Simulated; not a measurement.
# ErN6SnBa2, r2SCAN: a self-consistent calculation at fixed positions

Program: an electronic-structure code (development build), plane waves with its own PAW datasets. The cell is a known structure type with other elements put in, then strained and with its atoms displaced. It was generated, and needn't be a real material.

## Input

Lengths are in Å, energies in eV and positions fractional. Keys for the starting density, mixing and convergence are left out.

```yaml
crystal:
  lattice:
    - [-0.0026, 4.244551, 4.242869]
    - [4.228407, 0.009144, 4.231124]
    - [4.221709, 4.226109, 0.015842]
  atoms:
    - { symbol: Er, position: [0.498557, 0.500462, 0.497254], spin: 3.0 }
    - { symbol: "N", position: [0.758606, 0.234478, 0.235704] }
    - { symbol: "N", position: [0.230678, 0.772164, 0.23522] }
    - { symbol: "N", position: [0.235893, 0.758205, 0.764139] }
    - { symbol: "N", position: [0.770207, 0.233122, 0.762931] }
    - { symbol: "N", position: [0.23162, 0.235332, 0.771191] }
    - { symbol: "N", position: [0.759983, 0.769646, 0.236182] }
    - { symbol: Sn, position: [0.998183, 0.003601, 0.994882] }
    - { symbol: Ba, position: [0.248345, 0.249084, 0.251799] }
    - { symbol: Ba, position: [0.746045, 0.756321, 0.745888] }
kpoints:
  mp_grid: { grid: [4, 4, 4], shift: [0.0, 0.0, 0.5] }
magnetization:
  spin_polarized: true
scf:
  occupations: { method: gaussian, width: 0.0273 }
hamiltonian:
  pseudopotentials: { kind: paw }
  xc: r2scan
basis:
  ecutwfc: 500
```

## Result

- Free energy: -32373.4088 eV per cell, -3237.3409 eV per atom (its zero depends on the PAW datasets)
- Energy extrapolated to zero smearing: -32373.4084 eV per cell
- Valence electrons: 86
- k-points at the start of the run: 32
- Spin: collinear
- Total spin moment of the cell: about -4.0 μB

Electrons near each atom are the smooth valence density's integral over a sphere (radii in Å: Er 1.40, N 1.02, Sn 1.40, Ba 1.40). The spheres may overlap, only waves up to 11 Å⁻¹ are summed, and the values aren't ionic charges. The spin moments are the program's own, from other spheres that don't overlap.

| Atom | Electrons | Spin moment, μB |
|---|---|---|
| Er 1 | 20.29 | 2.81 |
| N 2 | 4.74 | -0.94 |
| N 3 | 4.73 | -0.96 |
| N 4 | 4.74 | -0.94 |
| N 5 | 4.77 | -0.91 |
| N 6 | 4.76 | -0.92 |
| N 7 | 4.74 | -0.95 |
| Sn 8 | 13.55 | -0.03 |
| Ba 9 | 7.40 | -0.01 |
| Ba 10 | 7.40 | -0.01 |

Long-wave Fourier components of the smooth valence density, as its integral over the cell times exp(-iG·r), in electrons:

| h k l | d, Å | Re | Im |
|---|---|---|---|
| 1 0 0 | 4.896 | -4.89 | -0.01 |
| 1 1 1 | 4.891 | -4.91 | -0.18 |
| 0 1 0 | 4.877 | -4.33 | -0.22 |
| 0 0 1 | 4.867 | -5.02 | 0.03 |
| 1 0 1 | 4.231 | 24.9 | 0.77 |
| 1 1 0 | 4.229 | 24.9 | 0.07 |
| 0 1 1 | 4.226 | 24.9 | -0.17 |
| 2 1 1 | 3.001 | 22.7 | 1.33 |
| 1 -1 0 | 2.993 | 22.7 | 0.92 |
| 1 2 1 | 2.991 | 22.6 | -0.23 |
| 1 0 -1 | 2.988 | 22.6 | -0.73 |
| 1 1 2 | 2.987 | 22.6 | 0.65 |
| 0 1 -1 | 2.981 | 22.6 | -0.64 |
| 2 0 1 | 2.557 | -6.85 | -0.05 |

This state isn't known to be the ground state. An open f shell has many self-consistent states, and a run often ends in a higher one.
